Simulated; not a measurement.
# Pr2Zn2O6, PBE: a self-consistent calculation at fixed positions

Program: an electronic-structure code (development build), plane waves with its own PAW datasets. The cell is a known structure type with other elements put in, then strained and with its atoms displaced. It was generated, and needn't be a real material.

## Input

Lengths are in Å, energies in eV and positions fractional. Keys for the starting density, mixing and convergence are left out.

```yaml
crystal:
  lattice:
    - [2.681307, 1.626349, 4.53167]
    - [-2.6529, 1.753941, 4.467911]
    - [0.124701, -3.250568, 4.453007]
  atoms:
    - { symbol: Pr, position: [0.255312, 0.243079, 0.229032] }
    - { symbol: Pr, position: [0.743685, 0.753986, 0.72843] }
    - { symbol: Zn, position: [0.994493, 0.004306, 0.995458] }
    - { symbol: Zn, position: [0.481533, 0.50173, 0.511043] }
    - { symbol: O, position: [0.671201, 0.809593, 0.259955] }
    - { symbol: O, position: [0.217775, 0.69788, 0.8091] }
    - { symbol: O, position: [0.820563, 0.272197, 0.66599] }
    - { symbol: O, position: [0.311321, 0.183574, 0.754527] }
    - { symbol: O, position: [0.77037, 0.250188, 0.219073] }
    - { symbol: O, position: [0.181396, 0.725721, 0.303668] }
kpoints:
  mp_grid: { grid: [4, 4, 4], shift: [0.5, 0.0, 0.0] }
magnetization:
  spin_polarized: false
scf:
  occupations: { method: fermi_dirac }
  lower_state_search: "off"
hamiltonian:
  pseudopotentials: { kind: paw }
  xc: pbe
basis:
  ecutwfc: 420
```

## Result

- Free energy: -23916.8913 eV per cell, -2391.6891 eV per atom (its zero depends on the PAW datasets)
- Energy extrapolated to zero smearing: -23916.4980 eV per cell
- Valence electrons: 86
- k-points at the start of the run: 32
- Spin: not polarised

Electrons near each atom are the smooth valence density's integral over a sphere (radii in Å: Pr 1.40, Zn 1.40, O 0.95). The spheres may overlap, only waves up to 11 Å⁻¹ are summed, and the values aren't ionic charges.

| Atom | Electrons |
|---|---|
| Pr 1 | 10.29 |
| Pr 2 | 10.28 |
| Zn 3 | 12.68 |
| Zn 4 | 12.30 |
| O 5 | 5.65 |
| O 6 | 5.70 |
| O 7 | 5.65 |
| O 8 | 5.67 |
| O 9 | 5.69 |
| O 10 | 5.66 |

Long-wave Fourier components of the smooth valence density, as its integral over the cell times exp(-iG·r), in electrons:

| h k l | d, Å | Re | Im |
|---|---|---|---|
| 0 0 1 | 4.604 | -1.74 | 0.26 |
| 0 1 0 | 4.490 | 1.41 | -0.38 |
| 1 1 1 | 4.483 | 0.88 | 0.11 |
| 1 0 0 | 4.393 | 1.19 | -1.02 |
| 1 1 0 | 4.017 | 11.6 | 2.06 |
| 1 0 1 | 3.920 | 13.3 | -2.38 |
| 0 1 1 | 3.745 | 13.1 | -2.78 |
| 0 1 -1 | 2.860 | 18.8 | 0.79 |
| 2 1 1 | 2.754 | 19.2 | 3.20 |
| 1 1 2 | 2.753 | 17.6 | 1.09 |
| 1 0 -1 | 2.743 | 15.7 | -2.05 |
| 1 2 1 | 2.735 | 17.7 | -0.09 |
| 1 -1 0 | 2.664 | 14.1 | 2.76 |
| 1 1 -1 | 2.436 | -1.70 | 0.48 |

This state isn't known to be the ground state.
